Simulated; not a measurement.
# C4Se2Br11Al, PBE: a self-consistent calculation at fixed positions

Program: an electronic-structure code (development build), plane waves with its own PAW datasets. The cell is a crystal's, with a point defect. It was generated, and needn't be a real material.

## Input

Lengths are in Å, energies in eV and positions fractional. Keys for the starting density, mixing and convergence are left out.

```yaml
crystal:
  lattice:
    - [-4.671075, 9.418879, 4.748201]
    - [4.653214, 0.034177, 4.661985]
    - [4.702316, 4.732522, -0.014924]
  atoms:
    - { symbol: C, position: [0.120133, 0.348219, 0.255264] }
    - { symbol: C, position: [0.632495, 0.926418, 0.243209] }
    - { symbol: C, position: [0.371967, 0.0908, 0.761256] }
    - { symbol: C, position: [0.852966, 0.635639, 0.764571] }
    - { symbol: Se, position: [0.004811, 0.044689, 0.001413] }
    - { symbol: Se, position: [0.510302, 0.489127, 0.996924] }
    - { symbol: Br, position: [0.371776, 0.60401, 0.260539] }
    - { symbol: Br, position: [0.860568, 0.167894, 0.264348] }
    - { symbol: Al, position: [0.102254, 0.885196, 0.244511] }
    - { symbol: Br, position: [0.620345, 0.381142, 0.238165] }
    - { symbol: Br, position: [0.126102, 0.868437, 0.758212] }
    - { symbol: Br, position: [0.647223, 0.432337, 0.698422] }
    - { symbol: Br, position: [0.407097, 0.623139, 0.776231] }
    - { symbol: Br, position: [0.856501, 0.106065, 0.791428] }
    - { symbol: Br, position: [0.145584, 0.45598, 0.670374] }
    - { symbol: Br, position: [0.639141, 0.836472, 0.751623] }
    - { symbol: Br, position: [0.38677, 0.180638, 0.217532] }
    - { symbol: Br, position: [0.882473, 0.685968, 0.213365] }
kpoints:
  mp_grid: { grid: [2, 3, 4], shift: [0.0, 0.5, 0.0] }
magnetization:
  spin_polarized: false
scf:
  occupations: { method: fermi_dirac }
  lower_state_search: "off"
hamiltonian:
  pseudopotentials: { kind: paw }
  xc: pbe
basis:
  ecutwfc: 420
```

## Result

- Free energy: -43054.3177 eV per cell, -2391.9065 eV per atom (its zero depends on the PAW datasets)
- Energy extrapolated to zero smearing: -43053.9851 eV per cell
- Valence electrons: 128
- k-points at the start of the run: 14
- Spin: not polarised

Electrons near each atom are the smooth valence density's integral over a sphere (radii in Å: C 1.06, Se 1.40, Br 1.40, Al 1.40). The spheres may overlap, only waves up to 11 Å⁻¹ are summed, and the values aren't ionic charges.

| Atom | Electrons |
|---|---|
| C 1 | 2.87 |
| C 2 | 2.84 |
| C 3 | 2.86 |
| C 4 | 2.86 |
| Se 5 | 15.46 |
| Se 6 | 16.59 |
| Br 7 | 6.09 |
| Br 8 | 6.00 |
| Al 9 | 2.03 |
| Br 10 | 6.27 |
| Br 11 | 5.98 |
| Br 12 | 6.11 |
| Br 13 | 6.52 |
| Br 14 | 6.05 |
| Br 15 | 6.01 |
| Br 16 | 6.22 |
| Br 17 | 6.46 |
| Br 18 | 6.16 |

Long-wave Fourier components of the smooth valence density, as its integral over the cell times exp(-iG·r), in electrons:

| h k l | d, Å | Re | Im |
|---|---|---|---|
| 1 0 0 | 10.878 | -4.18 | 6.32 |
| 1 0 1 | 5.688 | 0.49 | 3.11 |
| 0 1 1 | 5.648 | -7.22 | -2.13 |
| 0 1 0 | 5.626 | -6.23 | -3.95 |
| 0 0 1 | 5.449 | 28.5 | 2.94 |
| 2 0 0 | 5.439 | 24.4 | 0.70 |
| 1 1 1 | 5.425 | 32.7 | -0.91 |
| 1 -1 0 | 5.373 | 30.9 | 4.84 |
| 2 0 1 | 4.712 | 37.4 | 0.20 |
| 1 1 0 | 4.691 | 30.5 | -0.26 |
| 1 -1 -1 | 4.682 | 29.4 | -0.93 |
| 1 0 -1 | 4.329 | -1.49 | 0.79 |
| 2 1 1 | 4.323 | -4.76 | -0.48 |
| 2 -1 0 | 4.280 | -1.28 | 7.83 |

This state isn't known to be the ground state.
